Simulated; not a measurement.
# C4B4Nd2, r2SCAN: a self-consistent calculation at fixed positions

Program: an electronic-structure code (development build), plane waves with its own PAW datasets. The cell is strained, with displaced atoms. It was generated, and needn't be a real material.

## Input

Lengths are in Å, energies in eV and positions fractional. Keys for the starting density, mixing and convergence are left out.

```yaml
crystal:
  lattice:
    - [5.350795, -0.052727, 0.104689]
    - [-0.052727, 5.517532, 0.044631]
    - [0.073258, 0.031231, 3.777818]
  atoms:
    - { symbol: C, position: [0.192513, 0.57827, 0.46136] }
    - { symbol: C, position: [0.319277, 0.154425, 0.511596] }
    - { symbol: C, position: [0.892605, 0.339572, 0.480359] }
    - { symbol: C, position: [0.652789, 0.834196, 0.453782] }
    - { symbol: B, position: [0.407275, 0.865486, 0.498043] }
    - { symbol: B, position: [0.156677, 0.339879, 0.520793] }
    - { symbol: B, position: [0.637779, 0.145784, 0.591178] }
    - { symbol: B, position: [0.8664, 0.647327, 0.512956] }
    - { symbol: Nd, position: [0.976381, 0.99914, 0.991128] }
    - { symbol: Nd, position: [0.5103, 0.52164, 0.024626] }
kpoints:
  mp_grid: { grid: [4, 3, 5], shift: [0.5, 0.0, 0.0] }
magnetization:
  spin_polarized: false
scf:
  occupations: { method: fermi_dirac }
  lower_state_search: standard
hamiltonian:
  pseudopotentials: { kind: paw }
  xc: r2scan
basis:
  ecutwfc: 500
```

## Result

- Free energy: -16316.5019 eV per cell, -1631.6502 eV per atom (its zero depends on the PAW datasets)
- Energy extrapolated to zero smearing: -16316.2214 eV per cell
- Valence electrons: 56
- k-points at the start of the run: 30
- Spin: not polarised

Electrons near each atom are the smooth valence density's integral over a sphere (radii in Å: C 1.06, B 1.15, Nd 1.40). The spheres may overlap, only waves up to 11 Å⁻¹ are summed, and the values aren't ionic charges.

| Atom | Electrons |
|---|---|
| C 1 | 4.22 |
| C 2 | 4.32 |
| C 3 | 4.19 |
| C 4 | 4.48 |
| B 5 | 3.79 |
| B 6 | 5.02 |
| B 7 | 3.12 |
| B 8 | 3.35 |
| Nd 9 | 11.62 |
| Nd 10 | 11.68 |

Long-wave Fourier components of the smooth valence density, as its integral over the cell times exp(-iG·r), in electrons:

| h k l | d, Å | Re | Im |
|---|---|---|---|
| 0 1 0 | 5.516 | -0.83 | 0.14 |
| 1 0 0 | 5.347 | -0.22 | 1.19 |
| 1 -1 0 | 3.878 | 12.2 | 5.27 |
| 1 1 0 | 3.802 | 7.91 | -1.01 |
| 0 0 1 | 3.775 | -1.76 | -1.14 |
| 1 0 1 | 3.143 | -0.35 | 3.71 |
| 0 1 1 | 3.140 | 2.65 | 4.07 |
| 0 1 -1 | 3.091 | -0.69 | -0.30 |
| 1 0 -1 | 3.029 | 0.00 | 1.51 |
| 0 2 0 | 2.758 | 8.34 | -1.55 |
| 1 1 1 | 2.733 | 16.8 | 0.25 |
| 1 -1 1 | 2.728 | 15.4 | -1.84 |
| 1 -1 -1 | 2.683 | 12.6 | -0.63 |
| 2 0 0 | 2.674 | 7.12 | 1.19 |

This state isn't known to be the ground state.
